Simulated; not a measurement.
# PrSeYb2Si4, PBE: a self-consistent calculation at fixed positions

Program: an electronic-structure code (development build), plane waves with its own PAW datasets. The cell is a stack of two films. It was generated, and needn't be a real material.

## Input

Lengths are in Å, energies in eV and positions fractional. Keys for the starting density, mixing and convergence are left out.

```yaml
crystal:
  lattice:
    - [4.296036, 0.001957, -0.006161]
    - [2.146324, -3.702482, -0.002993]
    - [-0.016119, -0.000263, 11.259022]
  atoms:
    - { symbol: Pr, position: [0.838889, 0.940249, 0.075579] }
    - { symbol: Se, position: [0.489566, 0.627025, 0.227563] }
    - { symbol: Yb, position: [0.557417, 0.950448, 0.485395] }
    - { symbol: Yb, position: [0.870312, 0.294825, 0.800149] }
    - { symbol: Si, position: [0.866197, 0.29046, 0.563731] }
    - { symbol: Si, position: [0.220553, 0.603476, 0.879924] }
    - { symbol: Si, position: [0.199736, 0.631782, 0.404759] }
    - { symbol: Si, position: [0.531035, 0.986413, 0.726567] }
kpoints:
  mp_grid: { grid: [5, 5, 2], shift: [0.5, 0.5, 0.0] }
magnetization:
  spin_polarized: true
scf:
  occupations: { method: fermi_dirac, width: 0.0116 }
hamiltonian:
  pseudopotentials: { kind: paw }
  xc: pbe
basis:
  ecutwfc: 420
```

## Result

- Free energy: -42536.7114 eV per cell, -5317.0889 eV per atom (its zero depends on the PAW datasets)
- Energy extrapolated to zero smearing: -42536.7100 eV per cell
- Valence electrons: 93
- k-points at the start of the run: 26
- Spin: collinear
- Total spin moment of the cell: about 2.4 μB

Electrons near each atom are the smooth valence density's integral over a sphere (radii in Å: Pr 1.40, Se 1.40, Yb 1.40, Si 1.40). The spheres may overlap, only waves up to 11 Å⁻¹ are summed, and the values aren't ionic charges. The spin moments are the program's own, from other spheres that don't overlap.

| Atom | Electrons | Spin moment, μB |
|---|---|---|
| Pr 1 | 10.47 | 2.19 |
| Se 2 | 15.13 | -0.02 |
| Yb 3 | 22.51 | -0.01 |
| Yb 4 | 22.56 | 0.00 |
| Si 5 | 3.35 | -0.01 |
| Si 6 | 3.44 | -0.02 |
| Si 7 | 3.40 | 0.00 |
| Si 8 | 3.33 | 0.01 |

Long-wave Fourier components of the smooth valence density, as its integral over the cell times exp(-iG·r), in electrons:

| h k l | d, Å | Re | Im |
|---|---|---|---|
| 0 0 1 | 11.259 | -7.26 | 4.61 |
| 0 0 2 | 5.630 | -3.64 | 7.00 |
| 0 0 3 | 3.753 | -37.4 | -12.0 |
| 1 0 0 | 3.718 | -12.6 | 23.4 |
| 1 1 0 | 3.715 | 2.39 | -14.1 |
| 0 1 0 | 3.704 | 9.18 | 0.28 |
| 1 0 -1 | 3.533 | 31.6 | -20.5 |
| 1 1 -1 | 3.530 | 12.3 | 0.59 |
| 1 0 1 | 3.528 | 10.7 | 23.9 |
| 1 1 1 | 3.525 | 32.4 | 0.15 |
| 0 1 1 | 3.518 | 13.0 | -5.98 |
| 0 1 -1 | 3.518 | -40.8 | -6.30 |
| 1 0 -2 | 3.106 | -8.84 | -5.47 |
| 1 1 -2 | 3.104 | -37.2 | 23.1 |

This state isn't known to be the ground state. An open f shell has many self-consistent states, and a run often ends in a higher one.
